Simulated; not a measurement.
# RuMn3N, a composed functional: a self-consistent calculation at fixed positions

Program: an electronic-structure code (development build), plane waves with its own PAW datasets. The cell is a known structure type with other elements put in, then strained and with its atoms displaced. It was generated, and needn't be a real material.

## Input

Lengths are in Å, energies in eV and positions fractional. Keys for the starting density, mixing and convergence are left out.

```yaml
crystal:
  lattice:
    - [3.83212, 0.003319, -0.023009]
    - [0.003319, 3.842472, -0.012426]
    - [-0.023009, -0.012426, 3.811105]
  atoms:
    - { symbol: Ru, position: [0.0094, 0.012492, 0.007528] }
    - { symbol: Mn, position: [0.004213, 0.566423, 0.525256] }
    - { symbol: Mn, position: [0.515296, 0.030443, 0.5034] }
    - { symbol: Mn, position: [0.470774, 0.490317, 0.007795] }
    - { symbol: "N", position: [0.560091, 0.507817, 0.565321] }
kpoints:
  mp_grid: { grid: [5, 5, 5], shift: [0.5, 0.5, 0.5] }
magnetization:
  spin_polarized: false
scf:
  occupations: { method: fermi_dirac }
  lower_state_search: "off"
hamiltonian:
  pseudopotentials: { kind: paw }
  xc:
    exchange: { pbe: { weight: 1.0, kappa: 1.085, mu: 0.2319 } }
    correlation: lda
basis:
  ecutwfc: 420
```

## Result

- Free energy: -18128.2271 eV per cell, -3625.6454 eV per atom (its zero depends on the PAW datasets)
- Energy extrapolated to zero smearing: -18128.1134 eV per cell
- Valence electrons: 66
- k-points at the start of the run: 63
- Spin: not polarised

Electrons near each atom are the smooth valence density's integral over a sphere (radii in Å: Ru 1.40, Mn 1.40, N 1.02). The spheres may overlap, only waves up to 11 Å⁻¹ are summed, and the values aren't ionic charges.

| Atom | Electrons |
|---|---|
| Ru 1 | 15.22 |
| Mn 2 | 15.46 |
| Mn 3 | 15.22 |
| Mn 4 | 15.44 |
| N 5 | 5.42 |

Long-wave Fourier components of the smooth valence density, as its integral over the cell times exp(-iG·r), in electrons:

| h k l | d, Å | Re | Im |
|---|---|---|---|
| 0 1 0 | 3.842 | -3.26 | 1.10 |
| 1 0 0 | 3.832 | -3.56 | -0.61 |
| 0 0 1 | 3.811 | -3.62 | 2.55 |
| 1 0 -1 | 2.719 | 2.37 | -4.33 |
| 1 1 0 | 2.716 | 2.74 | 6.91 |
| 0 1 -1 | 2.715 | 1.71 | -1.07 |
| 1 -1 0 | 2.711 | 2.58 | -4.36 |
| 0 1 1 | 2.697 | 0.25 | -5.87 |
| 1 0 1 | 2.686 | 1.22 | -3.83 |
| 1 1 -1 | 2.225 | 28.2 | -2.70 |
| 1 -1 -1 | 2.213 | 27.7 | 6.96 |
| 1 -1 1 | 2.205 | 29.4 | 4.67 |
| 1 1 1 | 2.198 | 27.6 | -4.92 |
| 0 2 0 | 1.921 | 25.9 | -8.17 |

This state isn't known to be the ground state.
